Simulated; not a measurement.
# Ca4Au4Se4, PBE: a self-consistent calculation at fixed positions

Program: an electronic-structure code (development build), plane waves with its own PAW datasets. The cell is a known structure type with other elements put in, then strained and with its atoms displaced. It was generated, and needn't be a real material.

## Input

Lengths are in Å, energies in eV and positions fractional. Keys for the starting density, mixing and convergence are left out.

```yaml
crystal:
  lattice:
    - [-5.005049, 5.055456, -0.022941]
    - [4.992754, -0.0409, 6.329504]
    - [4.888369, 4.93934, 0.050404]
  atoms:
    - { symbol: Ca, position: [0.466299, 0.952371, 0.773207] }
    - { symbol: Ca, position: [0.770669, 0.543582, 0.485601] }
    - { symbol: Ca, position: [0.530734, 0.04356, 0.220878] }
    - { symbol: Ca, position: [0.216873, 0.445932, 0.529443] }
    - { symbol: Au, position: [0.99829, 0.998299, 0.001942] }
    - { symbol: Au, position: [0.002685, 0.001338, 0.493223] }
    - { symbol: Au, position: [0.506029, 0.49922, 0.001689] }
    - { symbol: Au, position: [0.985325, 0.485392, 0.013855] }
    - { symbol: Se, position: [0.411892, 0.242916, 0.394878] }
    - { symbol: Se, position: [0.834154, 0.263101, 0.82501] }
    - { symbol: Se, position: [0.588342, 0.754416, 0.579956] }
    - { symbol: Se, position: [0.163772, 0.749837, 0.16472] }
kpoints:
  mp_grid: { grid: [3, 3, 3], shift: [0.5, 0.5, 0.0] }
magnetization:
  spin_polarized: false
scf:
  occupations: { method: fermi_dirac }
  lower_state_search: "off"
hamiltonian:
  pseudopotentials: { kind: paw }
  xc: pbe
basis:
  ecutwfc: 420
```

## Result

- Free energy: -81749.1634 eV per cell, -6812.4303 eV per atom (its zero depends on the PAW datasets)
- Energy extrapolated to zero smearing: -81749.0487 eV per cell
- Valence electrons: 180
- k-points at the start of the run: 14
- Spin: not polarised

Electrons near each atom are the smooth valence density's integral over a sphere (radii in Å: Ca 1.40, Au 1.40, Se 1.40). The spheres may overlap, only waves up to 11 Å⁻¹ are summed, and the values aren't ionic charges.

| Atom | Electrons |
|---|---|
| Ca 1 | 8.49 |
| Ca 2 | 8.53 |
| Ca 3 | 8.56 |
| Ca 4 | 8.49 |
| Au 5 | 17.72 |
| Au 6 | 17.76 |
| Au 7 | 17.78 |
| Au 8 | 17.75 |
| Se 9 | 15.24 |
| Se 10 | 15.24 |
| Se 11 | 15.19 |
| Se 12 | 15.19 |

Long-wave Fourier components of the smooth valence density, as its integral over the cell times exp(-iG·r), in electrons:

| h k l | d, Å | Re | Im |
|---|---|---|---|
| 0 1 0 | 6.292 | 0.05 | -1.87 |
| 1 -1 0 | 6.210 | 8.25 | -2.11 |
| 1 0 0 | 6.175 | 10.4 | 2.19 |
| 0 1 1 | 6.120 | -11.2 | -2.54 |
| 0 0 1 | 6.046 | 9.78 | -3.20 |
| 1 0 1 | 4.996 | -2.26 | 0.81 |
| 1 -1 -1 | 4.945 | 0.32 | -1.06 |
| 1 1 1 | 3.924 | 54.0 | 0.18 |
| 1 -2 -1 | 3.917 | -43.1 | 2.09 |
| 1 -1 1 | 3.902 | -50.1 | -3.28 |
| 1 0 -1 | 3.860 | 40.9 | 1.03 |
| 1 -2 0 | 3.624 | 20.5 | -1.76 |
| 0 2 1 | 3.614 | 16.2 | 3.15 |
| 1 1 0 | 3.603 | 16.9 | -4.50 |

This state isn't known to be the ground state.
